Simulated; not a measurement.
# F6CdSn, r2SCAN: a self-consistent calculation at fixed positions

Program: an electronic-structure code (development build), plane waves with its own PAW datasets. The cell is strained, with displaced atoms. It was generated, and needn't be a real material.

## Input

Lengths are in Å, energies in eV and positions fractional. Keys for the starting density, mixing and convergence are left out.

```yaml
crystal:
  lattice:
    - [5.200509, -0.151202, 0.004046]
    - [-2.731199, 4.547866, -0.012342]
    - [0.09093, -2.992209, 4.689704]
  atoms:
    - { symbol: F, position: [0.390657, 0.208109, 0.219577] }
    - { symbol: F, position: [0.021803, 0.433845, 0.273475] }
    - { symbol: F, position: [0.826636, 0.856319, 0.264511] }
    - { symbol: F, position: [0.560335, 0.782845, 0.76767] }
    - { symbol: F, position: [0.971836, 0.54782, 0.728919] }
    - { symbol: F, position: [0.164362, 0.180049, 0.741943] }
    - { symbol: Cd, position: [0.482653, 0.021731, 0.525975] }
    - { symbol: Sn, position: [0.003014, 0.032553, 0.050483] }
kpoints:
  mp_grid: { grid: [4, 5, 4], shift: [0.5, 0.5, 0.5] }
magnetization:
  spin_polarized: false
scf:
  occupations: { method: fermi_dirac }
  lower_state_search: "off"
hamiltonian:
  pseudopotentials: { kind: paw }
  xc: r2scan
basis:
  ecutwfc: 500
```

## Result

- Free energy: -19166.3294 eV per cell, -2395.7912 eV per atom (its zero depends on the PAW datasets)
- Energy extrapolated to zero smearing: -19166.3294 eV per cell
- Valence electrons: 76
- k-points at the start of the run: 40
- Spin: not polarised

Electrons near each atom are the smooth valence density's integral over a sphere (radii in Å: F 0.96, Cd 1.40, Sn 1.40). The spheres may overlap, only waves up to 11 Å⁻¹ are summed, and the values aren't ionic charges.

| Atom | Electrons |
|---|---|
| F 1 | 6.86 |
| F 2 | 6.82 |
| F 3 | 6.84 |
| F 4 | 6.69 |
| F 5 | 6.69 |
| F 6 | 6.69 |
| Cd 7 | 18.33 |
| Sn 8 | 13.49 |

Long-wave Fourier components of the smooth valence density, as the integral over the cell of the density times exp(-iG·r), in electrons:

| h k l | d, Å | Re | Im |
|---|---|---|---|
| 0 0 1 | 4.683 | -7.04 | -0.32 |
| 1 -1 0 | 4.374 | -0.40 | 0.64 |
| 0 1 -1 | 4.262 | 1.49 | 1.98 |
| 1 0 0 | 4.181 | 2.03 | -3.11 |
| 1 -1 1 | 3.859 | 20.8 | -2.15 |
| 0 1 0 | 3.761 | 21.9 | -5.24 |
| 1 0 -1 | 3.719 | 17.1 | 6.72 |
| 1 -1 -1 | 2.789 | 23.7 | 9.59 |
| 0 1 -2 | 2.767 | 24.2 | 6.45 |
| 1 0 1 | 2.739 | 18.8 | -4.43 |
| 1 -2 1 | 2.651 | 4.22 | 2.32 |
| 2 -1 0 | 2.597 | 7.80 | 4.26 |
| 1 1 -1 | 2.521 | 5.72 | 1.92 |
| 1 -1 2 | 2.403 | -13.5 | -4.40 |

This state isn't known to be the ground state.
